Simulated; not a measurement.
# Si2, r2SCAN: a self-consistent calculation at fixed positions

Program: an electronic-structure code (development build), plane waves with its own PAW datasets. The system is an isolated atom, molecule or cluster in a periodic box.

## Input

Lengths are in Å, energies in eV and positions fractional. Keys for the starting density, mixing and convergence are left out.

```yaml
crystal:
  lattice:
    - [11.023514, 0.0, 0.0]
    - [0.0, 10.991989, 0.0]
    - [0.0, 0.0, 12.047757]
  atoms:
    - { symbol: Si, position: [0.478206319, 0.531962759, 0.439835965], spin: -1.0 }
    - { symbol: Si, position: [0.521793681, 0.468037241, 0.560164035], spin: 1.0 }
kpoints:
  mp_grid: { grid: [1, 1, 1], shift: [0.0, 0.0, 0.0] }
magnetization:
  spin_polarized: true
scf:
  occupations: { method: fermi_dirac }
hamiltonian:
  pseudopotentials: { kind: paw }
  xc: r2scan
basis:
  ecutwfc: 500
```

## Result

- Free energy: -1268.8716 eV per cell, -634.4358 eV per atom (its zero depends on the PAW datasets)
- Energy extrapolated to zero smearing: -1268.8690 eV per cell
- Valence electrons: 8
- k-points at the start of the run: 1
- Spin: collinear, with every site's spin moment under 0.01 μB

Electrons near each atom are the smooth valence density's integral over a sphere (radii in Å: Si 1.40). The spheres may overlap, only waves up to 11 Å⁻¹ are summed, and the values aren't ionic charges.

| Atom | Electrons |
|---|---|
| Si 1 | 3.55 |
| Si 2 | 3.55 |

Long-wave Fourier components of the smooth valence density, as its integral over the cell times exp(-iG·r), in electrons:

| h k l | d, Å | Re | Im |
|---|---|---|---|
| 0 0 1 | 12.048 | -6.93 | 0.00 |
| 1 0 0 | 11.024 | -7.18 | 0.00 |
| 0 1 0 | 10.992 | -7.10 | 0.00 |
| 1 0 1 | 8.133 | 5.97 | 0.00 |
| 1 0 -1 | 8.133 | 6.48 | 0.00 |
| 0 1 1 | 8.120 | 6.53 | 0.00 |
| 0 1 -1 | 8.120 | 5.79 | 0.00 |
| 1 1 0 | 7.784 | 6.54 | 0.00 |
| 1 -1 0 | 7.784 | 6.21 | 0.00 |
| 1 1 1 | 6.538 | -5.78 | 0.00 |
| 1 1 -1 | 6.538 | -5.57 | 0.00 |
| 1 -1 1 | 6.538 | -4.84 | 0.00 |
| 1 -1 -1 | 6.538 | -5.95 | 0.00 |
| 0 0 2 | 6.024 | 4.47 | 0.00 |

This state isn't known to be the ground state.
